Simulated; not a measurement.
# Zn2Pd2K2O6, PBE: a self-consistent calculation at fixed positions

Program: an electronic-structure code (development build), plane waves with its own PAW datasets. The cell is a known structure type with other elements put in, then strained and with its atoms displaced. It was generated, and needn't be a real material.

## Input

Lengths are in Å, energies in eV and positions fractional. Keys for the starting density, mixing and convergence are left out.

```yaml
crystal:
  lattice:
    - [0.010598, 3.695859, 0.027332]
    - [6.323708, -1.830173, -0.099241]
    - [1.935476, -0.044066, -6.858713]
  atoms:
    - { symbol: Zn, position: [0.662355, 0.290845, 0.948806] }
    - { symbol: Zn, position: [0.347812, 0.698625, 0.085681] }
    - { symbol: Pd, position: [0.005067, 0.003634, 0.231315] }
    - { symbol: Pd, position: [0.021369, 0.993162, 0.797189] }
    - { symbol: K, position: [0.385255, 0.716518, 0.548885] }
    - { symbol: K, position: [0.622632, 0.307207, 0.41867] }
    - { symbol: O, position: [0.837797, 0.664271, 0.865934] }
    - { symbol: O, position: [0.147061, 0.337808, 0.130183] }
    - { symbol: O, position: [0.470224, 0.968805, 0.808358] }
    - { symbol: O, position: [0.511629, 0.019618, 0.172436] }
    - { symbol: O, position: [0.119606, 0.325832, 0.714142] }
    - { symbol: O, position: [0.856796, 0.698508, 0.274184] }
kpoints:
  mp_grid: { grid: [5, 3, 3], shift: [0.5, 0.0, 0.5] }
magnetization:
  spin_polarized: false
scf:
  occupations: { method: fermi_dirac }
  lower_state_search: "off"
hamiltonian:
  pseudopotentials: { kind: paw }
  xc: pbe
basis:
  ecutwfc: 420
```

## Result

- Free energy: -27057.1890 eV per cell, -2254.7658 eV per atom (its zero depends on the PAW datasets)
- Energy extrapolated to zero smearing: -27057.0548 eV per cell
- Valence electrons: 114
- k-points at the start of the run: 23
- Spin: not polarised

Electrons near each atom are the smooth valence density's integral over a sphere (radii in Å: Zn 1.40, Pd 1.40, K 1.40, O 0.95). The spheres may overlap, only waves up to 11 Å⁻¹ are summed, and the values aren't ionic charges.

| Atom | Electrons |
|---|---|
| Zn 1 | 11.16 |
| Zn 2 | 11.04 |
| Pd 3 | 18.16 |
| Pd 4 | 18.17 |
| K 5 | 7.96 |
| K 6 | 7.94 |
| O 7 | 5.52 |
| O 8 | 5.57 |
| O 9 | 5.82 |
| O 10 | 5.80 |
| O 11 | 5.52 |
| O 12 | 5.65 |

Long-wave Fourier components of the smooth valence density, as its integral over the cell times exp(-iG·r), in electrons:

| h k l | d, Å | Re | Im |
|---|---|---|---|
| 0 0 1 | 6.831 | 22.5 | -3.92 |
| 0 1 0 | 6.068 | 22.1 | 1.19 |
| 0 1 1 | 5.356 | 9.21 | -0.98 |
| 0 1 -1 | 4.006 | 1.93 | -1.66 |
| 1 0 0 | 3.545 | 9.77 | -1.42 |
| 1 -1 0 | 3.526 | 7.15 | -1.23 |
| 0 1 2 | 3.422 | -22.6 | 1.61 |
| 0 0 2 | 3.416 | -19.8 | 1.67 |
| 1 -1 -1 | 3.264 | -4.11 | -0.23 |
| 1 0 1 | 3.239 | 2.38 | 1.93 |
| 0 2 1 | 3.122 | -4.32 | 0.66 |
| 1 0 -1 | 3.061 | 1.60 | -0.65 |
| 0 2 0 | 3.034 | -1.31 | 2.42 |
| 1 -1 1 | 3.017 | -1.44 | -1.71 |

This state isn't known to be the ground state.
